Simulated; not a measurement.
# Hf2DyS2Rb, r2SCAN: a self-consistent calculation at fixed positions

Program: an electronic-structure code (development build), plane waves with its own PAW datasets. The cell is a stack of two films. It was generated, and needn't be a real material.

## Input

Lengths are in Å, energies in eV and positions fractional. Keys for the starting density, mixing and convergence are left out.

```yaml
crystal:
  lattice:
    - [3.724483, -0.001124, 0.004675]
    - [1.861266, 3.219476, 0.000939]
    - [0.018751, -0.006476, 14.891059]
  atoms:
    - { symbol: Hf, position: [0.891947, 0.248714, 0.216122] }
    - { symbol: Hf, position: [0.225082, 0.695484, 0.064389] }
    - { symbol: Dy, position: [0.312279, 0.022631, 0.535657] }
    - { symbol: S, position: [0.158135, 0.49756, 0.674426] }
    - { symbol: S, position: [0.753136, 0.188544, 0.405343] }
    - { symbol: Rb, position: [0.748962, 0.193597, 0.852243] }
kpoints:
  mp_grid: { grid: [6, 6, 2], shift: [0.5, 0.5, 0.5] }
magnetization:
  spin_polarized: false
scf:
  occupations: { method: methfessel_paxton, width: 0.0191 }
hamiltonian:
  pseudopotentials: { kind: paw }
  xc: r2scan
basis:
  ecutwfc: 500
```

## Result

- Free energy: -47171.6905 eV per cell, -7861.9484 eV per atom (its zero depends on the PAW datasets)
- Energy extrapolated to zero smearing: -47171.6899 eV per cell
- Valence electrons: 93
- k-points at the start of the run: 36
- Spin: not polarised

Electrons near each atom are the smooth valence density's integral over a sphere (radii in Å: Hf 1.40, Dy 1.40, S 1.32, Rb 1.40). The spheres may overlap, only waves up to 11 Å⁻¹ are summed, and the values aren't ionic charges.

| Atom | Electrons |
|---|---|
| Hf 1 | 23.64 |
| Hf 2 | 23.69 |
| Dy 3 | 17.81 |
| S 4 | 5.27 |
| S 5 | 5.30 |
| Rb 6 | 7.49 |

Long-wave Fourier components of the smooth valence density, as its integral over the cell times exp(-iG·r), in electrons:

| h k l | d, Å | Re | Im |
|---|---|---|---|
| 0 0 1 | 14.891 | 7.44 | -21.8 |
| 0 0 2 | 7.446 | 7.79 | -27.4 |
| 0 0 3 | 4.964 | -18.6 | 3.91 |
| 0 0 4 | 3.723 | 12.4 | -12.5 |
| 1 0 0 | 3.225 | 13.5 | -13.7 |
| 1 1 0 | 3.223 | 25.9 | -11.6 |
| 0 1 0 | 3.220 | 6.88 | -10.1 |
| 1 0 1 | 3.154 | 16.4 | -15.0 |
| 1 1 1 | 3.151 | 13.8 | -3.60 |
| 1 0 -1 | 3.150 | 2.68 | 13.8 |
| 1 1 -1 | 3.149 | 34.5 | 33.2 |
| 0 1 -1 | 3.148 | -8.28 | 9.97 |
| 0 1 1 | 3.147 | -25.1 | 16.3 |
| 0 0 5 | 2.978 | 2.77 | -18.8 |

This state isn't known to be the ground state.
